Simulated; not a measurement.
# Bi4La2Au2, r2SCAN: a self-consistent calculation at fixed positions

Program: an electronic-structure code (development build), plane waves with its own PAW datasets. The cell matches entry 1561799 of the Crystallography Open Database, at 0.984 times its volume per atom.

## Input

Lengths are in Å, energies in eV and positions fractional. Keys for the starting density, mixing and convergence are left out.

```yaml
crystal:
  lattice:
    - [4.598753, 0.0, 0.0]
    - [0.0, 4.598753, 0.0]
    - [0.0, 0.0, 9.883887]
  atoms:
    - { symbol: Bi, position: [0.25, 0.25, 0.818] }
    - { symbol: Bi, position: [0.75, 0.75, 0.182] }
    - { symbol: La, position: [0.75, 0.75, 0.7622] }
    - { symbol: La, position: [0.25, 0.25, 0.2378] }
    - { symbol: Bi, position: [0.75, 0.25, 0.5] }
    - { symbol: Bi, position: [0.25, 0.75, 0.5] }
    - { symbol: Au, position: [0.75, 0.25, 0.0] }
    - { symbol: Au, position: [0.25, 0.75, 0.0] }
kpoints:
  mp_grid: { grid: [4, 4, 2], shift: [0.0, 0.0, 0.5] }
magnetization:
  spin_polarized: false
scf:
  occupations: { method: fermi_dirac }
  lower_state_search: "off"
hamiltonian:
  pseudopotentials: { kind: paw }
  xc: r2scan
basis:
  ecutwfc: 500
```

## Result

- Free energy: -88506.1376 eV per cell, -11063.2672 eV per atom (its zero depends on the PAW datasets)
- Energy extrapolated to zero smearing: -88506.0894 eV per cell
- Valence electrons: 120
- k-points at the start of the run: 6
- Spin: not polarised

Electrons near each atom are the smooth valence density's integral over a sphere (radii in Å: Bi 1.40, La 1.40, Au 1.40). The spheres may overlap, only waves up to 11 Å⁻¹ are summed, and the values aren't ionic charges.

| Atom | Electrons |
|---|---|
| Bi 1 | 12.99 |
| Bi 2 | 12.99 |
| La 3 | 8.22 |
| La 4 | 8.22 |
| Bi 5 | 12.91 |
| Bi 6 | 12.91 |
| Au 7 | 17.94 |
| Au 8 | 17.94 |

Long-wave Fourier components of the smooth valence density, as its integral over the cell times exp(-iG·r), in electrons:

| h k l | d, Å | Re | Im |
|---|---|---|---|
| 0 0 1 | 9.884 | 21.3 | 0.00 |
| 0 0 2 | 4.942 | 25.2 | 0.00 |
| 0 1 1 | 4.170 | 6.78 | 0.00 |
| 0 1 -1 | 4.170 | -6.78 | 0.00 |
| 1 0 1 | 4.170 | 6.78 | 0.00 |
| 1 0 -1 | 4.170 | -6.78 | 0.00 |
| 0 1 2 | 3.367 | 11.9 | 0.00 |
| 0 1 -2 | 3.367 | -11.9 | 0.00 |
| 1 0 2 | 3.367 | 11.9 | 0.00 |
| 1 0 -2 | 3.367 | -11.9 | 0.00 |
| 0 0 3 | 3.295 | -10.8 | 0.00 |
| 1 1 0 | 3.252 | 16.3 | 0.00 |
| 1 -1 0 | 3.252 | -16.3 | 0.00 |
| 1 1 1 | 3.089 | 0.39 | 0.00 |

This state isn't known to be the ground state.
